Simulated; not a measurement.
# K4Ag2Sb2, r2SCAN: a self-consistent calculation at fixed positions

Program: an electronic-structure code (development build), plane waves with its own PAW datasets. The cell is strained, with displaced atoms. It was generated, and needn't be a real material.

## Input

Lengths are in Å, energies in eV and positions fractional. Keys for the starting density, mixing and convergence are left out.

```yaml
crystal:
  lattice:
    - [5.35478, 4.255541, 0.006832]
    - [5.430387, -4.350758, 0.039583]
    - [-0.02792, 0.024811, -6.519141]
  atoms:
    - { symbol: K, position: [0.668774, 0.988425, 0.748328] }
    - { symbol: K, position: [0.314797, 0.029726, 0.28144] }
    - { symbol: K, position: [0.960047, 0.686454, 0.231539] }
    - { symbol: K, position: [0.006894, 0.326888, 0.75157] }
    - { symbol: Ag, position: [0.508581, 0.483437, 0.014152] }
    - { symbol: Ag, position: [0.518413, 0.498408, 0.515782] }
    - { symbol: Sb, position: [0.23417, 0.737004, 0.74767] }
    - { symbol: Sb, position: [0.761164, 0.28236, 0.26834] }
kpoints:
  mp_grid: { grid: [3, 3, 3], shift: [0.0, 0.5, 0.0] }
magnetization:
  spin_polarized: false
scf:
  occupations: { method: gaussian, width: 0.1227 }
  lower_state_search: "off"
hamiltonian:
  pseudopotentials: { kind: paw }
  xc: r2scan
basis:
  ecutwfc: 500
```

## Result

- Free energy: -34379.6313 eV per cell, -4297.4539 eV per atom (its zero depends on the PAW datasets)
- Energy extrapolated to zero smearing: -34379.6313 eV per cell
- Valence electrons: 104
- k-points at the start of the run: 14
- Spin: not polarised

Electrons near each atom are the smooth valence density's integral over a sphere (radii in Å: K 1.40, Ag 1.40, Sb 1.40). The spheres may overlap, only waves up to 11 Å⁻¹ are summed, and the values aren't ionic charges.

| Atom | Electrons |
|---|---|
| K 1 | 7.80 |
| K 2 | 7.80 |
| K 3 | 7.82 |
| K 4 | 7.82 |
| Ag 5 | 18.04 |
| Ag 6 | 18.11 |
| Sb 7 | 13.11 |
| Sb 8 | 13.23 |

Long-wave Fourier components of the smooth valence density, as the integral over the cell of the density times exp(-iG·r), in electrons:

| h k l | d, Å | Re | Im |
|---|---|---|---|
| 0 1 0 | 6.784 | -30.0 | -2.33 |
| 1 0 0 | 6.669 | -24.0 | 4.17 |
| 0 0 1 | 6.519 | -2.34 | 0.48 |
| 1 1 0 | 5.392 | 41.9 | -2.51 |
| 0 1 -1 | 4.727 | 12.0 | -0.37 |
| 0 1 1 | 4.674 | -14.6 | 1.51 |
| 1 0 1 | 4.663 | 14.8 | -1.08 |
| 1 0 -1 | 4.660 | -12.5 | -0.61 |
| 1 -1 0 | 4.303 | -0.29 | -7.11 |
| 1 1 -1 | 4.172 | 3.67 | 3.12 |
| 1 1 1 | 4.138 | -5.75 | 5.20 |
| 1 -1 1 | 3.603 | -21.4 | -2.71 |
| 1 -1 -1 | 3.579 | 24.2 | 2.96 |
| 0 2 0 | 3.392 | 12.2 | 4.76 |

This state isn't known to be the ground state.
